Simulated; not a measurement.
# S4SnCdCu2, r2SCAN: a self-consistent calculation at fixed positions

Program: an electronic-structure code (development build), plane waves with its own PAW datasets. The cell is disordered. It was generated, and needn't be a real material.

## Input

Lengths are in Å, energies in eV and positions fractional. Keys for the starting density, mixing and convergence are left out.

```yaml
crystal:
  lattice:
    - [6.281305, 0.514363, 0.036943]
    - [-0.21536, 5.594958, 0.111053]
    - [-0.660208, 0.495198, 5.417324]
  atoms:
    - { symbol: S, position: [0.559837, 0.056637, 0.779277] }
    - { symbol: S, position: [0.2876, 0.159643, 0.315165] }
    - { symbol: S, position: [0.617258, 0.83114, 0.382536] }
    - { symbol: S, position: [0.239015, 0.631205, 0.458248] }
    - { symbol: Sn, position: [0.912375, 0.693205, 0.830033] }
    - { symbol: Cd, position: [0.413054, 0.573264, 0.986056] }
    - { symbol: Cu, position: [0.828274, 0.243614, 0.188268] }
    - { symbol: Cu, position: [0.115104, 0.189602, 0.775736] }
kpoints:
  mp_grid: { grid: [3, 3, 4], shift: [0.5, 0.5, 0.5] }
magnetization:
  spin_polarized: false
scf:
  occupations: { method: fermi_dirac }
  lower_state_search: "off"
hamiltonian:
  pseudopotentials: { kind: paw }
  xc: r2scan
basis:
  ecutwfc: 500
```

## Result

- Free energy: -31187.2495 eV per cell, -3898.4062 eV per atom (its zero depends on the PAW datasets)
- Energy extrapolated to zero smearing: -31187.1770 eV per cell
- Valence electrons: 96
- k-points at the start of the run: 18
- Spin: not polarised

Electrons near each atom are the smooth valence density's integral over a sphere (radii in Å: S 1.32, Sn 1.40, Cd 1.40, Cu 1.40). The spheres may overlap, only waves up to 11 Å⁻¹ are summed, and the values aren't ionic charges.

| Atom | Electrons |
|---|---|
| S 1 | 5.02 |
| S 2 | 4.95 |
| S 3 | 5.02 |
| S 4 | 5.01 |
| Sn 5 | 11.97 |
| Cd 6 | 18.50 |
| Cu 7 | 17.91 |
| Cu 8 | 17.95 |

Long-wave Fourier components of the smooth valence density, as its integral over the cell times exp(-iG·r), in electrons:

| h k l | d, Å | Re | Im |
|---|---|---|---|
| 1 0 0 | 6.256 | 7.37 | -3.77 |
| 0 1 0 | 5.554 | -6.50 | -13.0 |
| 0 0 1 | 5.409 | 23.2 | 8.55 |
| 1 0 -1 | 4.341 | -18.9 | -8.85 |
| 1 1 0 | 4.275 | 9.48 | -11.9 |
| 0 1 1 | 4.131 | -21.2 | 0.85 |
| 1 -1 0 | 4.042 | 7.57 | 22.4 |
| 1 0 1 | 3.881 | 13.0 | 11.5 |
| 0 1 -1 | 3.662 | -5.69 | -3.24 |
| 1 -1 -1 | 3.519 | -1.36 | -14.2 |
| 1 1 1 | 3.379 | 16.2 | -22.6 |
| 1 1 -1 | 3.329 | 15.8 | 18.9 |
| 2 0 0 | 3.128 | 0.93 | 13.5 |
| 1 -1 1 | 3.015 | 12.1 | 31.1 |

This state isn't known to be the ground state.
